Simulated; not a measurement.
# Ni8S8Tl4, PBE: a self-consistent calculation at fixed positions

Program: an electronic-structure code (development build), plane waves with its own PAW datasets. The cell is a slab in vacuum. It was generated, and needn't be a real material.

## Input

Lengths are in Å, energies in eV and positions fractional. Keys for the starting density, mixing and convergence are left out.

```yaml
crystal:
  lattice:
    - [3.74551, 0.0, 0.0]
    - [1.80699, -6.655241, 0.0]
    - [0.0, 0.0, 26.126937]
  atoms:
    - { symbol: Ni, position: [0.686222, 0.563179, 0.058801] }
    - { symbol: Ni, position: [0.668514, 0.697954, 0.187707] }
    - { symbol: Ni, position: [0.561368, 0.839388, 0.330831] }
    - { symbol: Ni, position: [0.468071, 0.047606, 0.454635] }
    - { symbol: Ni, position: [0.142539, 0.64171, 0.128568] }
    - { symbol: Ni, position: [0.146485, 0.821208, 0.251413] }
    - { symbol: Ni, position: [0.973484, 0.994661, 0.392794] }
    - { symbol: Ni, position: [0.873403, 0.127946, 0.533954] }
    - { symbol: S, position: [0.318342, 0.34862, 0.068507] }
    - { symbol: S, position: [0.242257, 0.490957, 0.197406] }
    - { symbol: S, position: [0.21761, 0.664503, 0.341952] }
    - { symbol: S, position: [0.062266, 0.824484, 0.480705] }
    - { symbol: S, position: [0.557982, 0.860007, 0.111346] }
    - { symbol: S, position: [0.494828, 0.998944, 0.24671] }
    - { symbol: S, position: [0.413358, 0.149916, 0.38857] }
    - { symbol: S, position: [0.255402, 0.32063, 0.522687] }
    - { symbol: Tl, position: [0.004293, 0.03339, 0.013652] }
    - { symbol: Tl, position: [0.890506, 0.127399, 0.14709] }
    - { symbol: Tl, position: [0.837331, 0.339751, 0.297207] }
    - { symbol: Tl, position: [0.735665, 0.530912, 0.427852] }
kpoints:
  mp_grid: { grid: [5, 3, 1], shift: [0.0, 0.0, 0.0] }
magnetization:
  spin_polarized: false
scf:
  occupations: { method: fermi_dirac }
  lower_state_search: "off"
hamiltonian:
  pseudopotentials: { kind: paw }
  xc: pbe
basis:
  ecutwfc: 420
```

## Result

- Free energy: -99711.5588 eV per cell, -4985.5779 eV per atom (its zero depends on the PAW datasets)
- Energy extrapolated to zero smearing: -99711.1797 eV per cell
- Valence electrons: 244
- k-points at the start of the run: 8
- Spin: not polarised

Electrons near each atom are the smooth valence density's integral over a sphere (radii in Å: Ni 1.38, S 1.32, Tl 1.40). The spheres may overlap, only waves up to 11 Å⁻¹ are summed, and the values aren't ionic charges.

| Atom | Electrons |
|---|---|
| Ni 1 | 17.42 |
| Ni 2 | 17.85 |
| Ni 3 | 17.90 |
| Ni 4 | 18.15 |
| Ni 5 | 17.99 |
| Ni 6 | 17.82 |
| Ni 7 | 17.97 |
| Ni 8 | 17.40 |
| S 9 | 5.27 |
| S 10 | 5.47 |
| S 11 | 5.54 |
| S 12 | 5.21 |
| S 13 | 5.44 |
| S 14 | 5.51 |
| S 15 | 6.05 |
| S 16 | 5.22 |
| Tl 17 | 11.14 |
| Tl 18 | 11.26 |
| Tl 19 | 11.17 |
| Tl 20 | 11.20 |

Long-wave Fourier components of the smooth valence density, as its integral over the cell times exp(-iG·r), in electrons:

| h k l | d, Å | Re | Im |
|---|---|---|---|
| 0 0 1 | 26.127 | -24.0 | -138 |
| 0 0 2 | 13.063 | 18.0 | -7.78 |
| 0 0 3 | 8.709 | -22.2 | -38.6 |
| 0 1 0 | 6.655 | 31.7 | 30.5 |
| 0 0 4 | 6.532 | 0.97 | -5.43 |
| 0 1 1 | 6.449 | -0.21 | 16.3 |
| 0 1 -1 | 6.449 | -87.5 | 31.3 |
| 0 1 2 | 5.930 | 21.4 | -4.45 |
| 0 1 -2 | 5.930 | 7.17 | -74.6 |
| 0 1 3 | 5.288 | 4.48 | 8.79 |
| 0 1 -3 | 5.288 | 2.70 | -2.78 |
| 0 0 5 | 5.225 | -4.89 | -0.73 |
| 0 1 4 | 4.662 | 4.15 | -3.24 |
| 0 1 -4 | 4.662 | 25.3 | -25.6 |

This state isn't known to be the ground state.
